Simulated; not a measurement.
# Zn2As3, CAM-B3LYP: a self-consistent calculation at fixed positions

Program: an electronic-structure code (development build), plane waves with its own PAW datasets. The system is an isolated atom, molecule or cluster in a periodic box.

## Input

Lengths are in Å, energies in eV and positions fractional. Keys for the starting density, mixing and convergence are left out.

```yaml
crystal:
  lattice:
    - [17.406731, 0.0, 0.0]
    - [0.0, 17.406731, 0.0]
    - [0.0, 0.0, 17.406731]
  atoms:
    - { symbol: Zn, position: [0.5, 0.5, 0.5] }
    - { symbol: As, position: [0.557926716, 0.626989536, 0.514870283] }
    - { symbol: Zn, position: [0.526730447, 0.706756002, 0.401603571] }
    - { symbol: As, position: [0.468803731, 0.420233534, 0.386733289] }
    - { symbol: As, position: [0.557926716, 0.48034991, 0.300105946] }
kpoints:
  mp_grid: { grid: [1, 1, 1], shift: [0, 0, 0] }
magnetization:
  spin_polarized: false
scf:
  occupations: { method: fermi_dirac, width: 0.0248 }
hamiltonian:
  pseudopotentials: { kind: paw }
  xc: cam_b3lyp
total_charge: 1
basis:
  ecutwfc: 420
```

## Result

- Free energy: -21251.2369 eV per cell, -4250.2474 eV per atom (its zero depends on the PAW datasets)
- Valence electrons: 68
- k-points at the start of the run: 1
- Spin: not polarised

Electrons near each atom are the smooth valence density's integral over a sphere (radii in Å: Zn 1.40, As 1.40). The spheres may overlap, only waves up to 11 Å⁻¹ are summed, and the values aren't ionic charges.

| Atom | Electrons |
|---|---|
| Zn 1 | 10.99 |
| As 2 | 13.72 |
| Zn 3 | 10.80 |
| As 4 | 13.77 |
| As 5 | 13.53 |

Long-wave Fourier components of the smooth valence density, as its integral over the cell times exp(-iG·r), in electrons:

| h k l | d, Å | Re | Im |
|---|---|---|---|
| 0 0 1 | 17.407 | -51.4 | -28.7 |
| 0 1 0 | 17.407 | -52.4 | 12.9 |
| 1 0 0 | 17.407 | -64.7 | 9.51 |
| 0 1 1 | 12.308 | 37.2 | 9.15 |
| 0 1 -1 | 12.308 | 39.1 | -36.3 |
| 1 0 1 | 12.308 | 52.7 | 21.0 |
| 1 0 -1 | 12.308 | 45.4 | -33.4 |
| 1 1 0 | 12.308 | 43.5 | -18.9 |
| 1 -1 0 | 12.308 | 56.0 | 5.39 |
| 1 1 1 | 10.050 | -33.0 | -3.96 |
| 1 1 -1 | 10.050 | -28.2 | 36.9 |
| 1 -1 1 | 10.050 | -46.3 | -31.5 |
| 1 -1 -1 | 10.050 | -38.6 | 13.4 |
| 0 0 2 | 8.703 | 19.7 | 30.1 |

This state isn't known to be the ground state.
